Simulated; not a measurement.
# SrTiO3, r2SCAN +U: a self-consistent calculation at fixed positions

Program: an electronic-structure code (development build), plane waves with its own PAW datasets. The cell is strained, with displaced atoms. It was generated, and needn't be a real material.

## Input

Lengths are in Å, energies in eV and positions fractional. Keys for the starting density, mixing and convergence are left out.

```yaml
crystal:
  lattice:
    - [3.920772, -0.020476, -0.037287]
    - [-0.020476, 3.988519, -0.002357]
    - [-0.037287, -0.002357, 3.909968]
  atoms:
    - { symbol: Sr, position: [0.952535, 0.046375, 0.003769] }
    - { symbol: Ti, position: [0.4842, 0.496726, 0.428759] }
    - { symbol: O, position: [0.043119, 0.534266, 0.464907] }
    - { symbol: O, position: [0.505423, 0.064046, 0.489022] }
    - { symbol: O, position: [0.514476, 0.5157, 0.944419] }
kpoints:
  mp_grid: { grid: [5, 5, 5], shift: [0.0, 0.0, 0.5] }
magnetization:
  spin_polarized: true
scf:
  occupations: { method: cold, width: 0.0431 }
hamiltonian:
  pseudopotentials: { kind: paw }
  xc: r2scan
  hubbard:
    projectors: all-electron-ortho-atomic
    sites: [{ species: Ti, l: d, u_eff: 2.51 }]
basis:
  ecutwfc: 500
```

## Result

- Free energy: -7771.7743 eV per cell, -1554.3549 eV per atom (its zero depends on the PAW datasets)
- Energy extrapolated to zero smearing: -7771.7743 eV per cell
- Valence electrons: 40
- k-points at the start of the run: 63
- Spin: collinear, with every site's spin moment under 0.01 μB

Electrons near each atom are the smooth valence density's integral over a sphere (radii in Å: Sr 1.40, Ti 1.40, O 0.95). The spheres may overlap, only waves up to 11 Å⁻¹ are summed, and the values aren't ionic charges.

| Atom | Electrons |
|---|---|
| Sr 1 | 8.06 |
| Ti 2 | 12.51 |
| O 3 | 5.82 |
| O 4 | 5.82 |
| O 5 | 5.79 |

Eigenvalues of the Hubbard occupation matrices (spin up; spin down):

- Ti 2 3d: 0.18 0.19 0.20 0.29 0.30; 0.18 0.19 0.20 0.29 0.30

Long-wave Fourier components of the smooth valence density, as its integral over the cell times exp(-iG·r), in electrons:

| h k l | d, Å | Re | Im |
|---|---|---|---|
| 0 1 0 | 3.988 | -8.22 | -2.39 |
| 1 0 0 | 3.920 | -8.03 | 0.18 |
| 0 0 1 | 3.909 | -6.93 | -3.54 |
| 1 -1 0 | 2.810 | 6.20 | 1.61 |
| 1 0 -1 | 2.795 | 6.90 | 2.55 |
| 0 1 -1 | 2.794 | 6.35 | -1.86 |
| 0 1 1 | 2.790 | 6.02 | 2.14 |
| 1 1 0 | 2.781 | 7.41 | 3.95 |
| 1 0 1 | 2.742 | 5.47 | 3.89 |
| 1 -1 -1 | 2.296 | 7.77 | 2.68 |
| 1 1 -1 | 2.282 | 6.80 | -4.12 |
| 1 -1 1 | 2.268 | 7.98 | 2.22 |
| 1 1 1 | 2.251 | 8.65 | -4.74 |
| 0 2 0 | 1.994 | 14.5 | -5.17 |

This state isn't known to be the ground state.
